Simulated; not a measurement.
# Lu2Cr2O8, r2SCAN: a self-consistent calculation at fixed positions

Program: an electronic-structure code (development build), plane waves with its own PAW datasets. The cell is disordered. It was generated, and needn't be a real material.

## Input

Lengths are in Å, energies in eV and positions fractional. Keys for the starting density, mixing and convergence are left out.

```yaml
crystal:
  lattice:
    - [5.985508, -0.56957, 0.692087]
    - [0.494532, 5.788246, 0.727565]
    - [-0.286395, 0.109368, 4.881719]
  atoms:
    - { symbol: Lu, position: [0.374483, 0.248367, 0.119622] }
    - { symbol: Lu, position: [0.867574, 0.493186, 0.18343] }
    - { symbol: Cr, position: [0.452221, 0.752401, 0.423223] }
    - { symbol: Cr, position: [0.981139, 0.984336, 0.940614] }
    - { symbol: O, position: [0.017717, 0.103292, 0.448929] }
    - { symbol: O, position: [0.247162, 0.185869, 0.639122] }
    - { symbol: O, position: [0.619405, 0.466985, 0.706976] }
    - { symbol: O, position: [0.540891, 0.092272, 0.592167] }
    - { symbol: O, position: [0.504765, 0.677082, 0.971904] }
    - { symbol: O, position: [0.055135, 0.418915, 0.696355] }
    - { symbol: O, position: [0.795179, 0.229923, 0.650297] }
    - { symbol: O, position: [0.344283, 0.912348, 0.816556] }
kpoints:
  mp_grid: { grid: [3, 3, 4], shift: [0.0, 0.5, 0.5] }
magnetization:
  spin_polarized: false
scf:
  occupations: { method: cold, width: 0.1101 }
  lower_state_search: "off"
hamiltonian:
  pseudopotentials: { kind: paw }
  xc: r2scan
basis:
  ecutwfc: 500
```

## Result

- Free energy: -40773.1137 eV per cell, -3397.7595 eV per atom (its zero depends on the PAW datasets)
- Energy extrapolated to zero smearing: -40773.1121 eV per cell
- Valence electrons: 126
- k-points at the start of the run: 18
- Spin: not polarised

Electrons near each atom are the smooth valence density's integral over a sphere (radii in Å: Lu 1.40, Cr 1.40, O 0.95). The spheres may overlap, only waves up to 11 Å⁻¹ are summed, and the values aren't ionic charges.

| Atom | Electrons |
|---|---|
| Lu 1 | 22.62 |
| Lu 2 | 22.62 |
| Cr 3 | 12.75 |
| Cr 4 | 12.83 |
| O 5 | 5.45 |
| O 6 | 5.46 |
| O 7 | 5.46 |
| O 8 | 5.45 |
| O 9 | 5.46 |
| O 10 | 5.43 |
| O 11 | 5.41 |
| O 12 | 5.47 |

Long-wave Fourier components of the smooth valence density, as its integral over the cell times exp(-iG·r), in electrons:

| h k l | d, Å | Re | Im |
|---|---|---|---|
| 1 0 0 | 6.043 | -5.85 | -3.43 |
| 0 1 0 | 5.796 | -5.48 | -22.2 |
| 0 0 1 | 4.835 | 12.5 | -8.95 |
| 1 -1 0 | 4.189 | 4.69 | -14.5 |
| 1 1 0 | 4.177 | -11.3 | -25.4 |
| 0 1 1 | 4.001 | -5.89 | 13.4 |
| 1 0 1 | 3.879 | 9.13 | -1.87 |
| 1 0 -1 | 3.680 | 2.96 | -2.83 |
| 0 1 -1 | 3.479 | -3.11 | -22.9 |
| 1 1 1 | 3.404 | -8.27 | 29.7 |
| 1 -1 -1 | 3.273 | 29.6 | -20.8 |
| 1 -1 1 | 3.070 | 2.81 | -19.4 |
| 2 0 0 | 3.022 | 21.9 | 37.2 |
| 1 1 -1 | 2.964 | -3.34 | -8.08 |

This state isn't known to be the ground state.
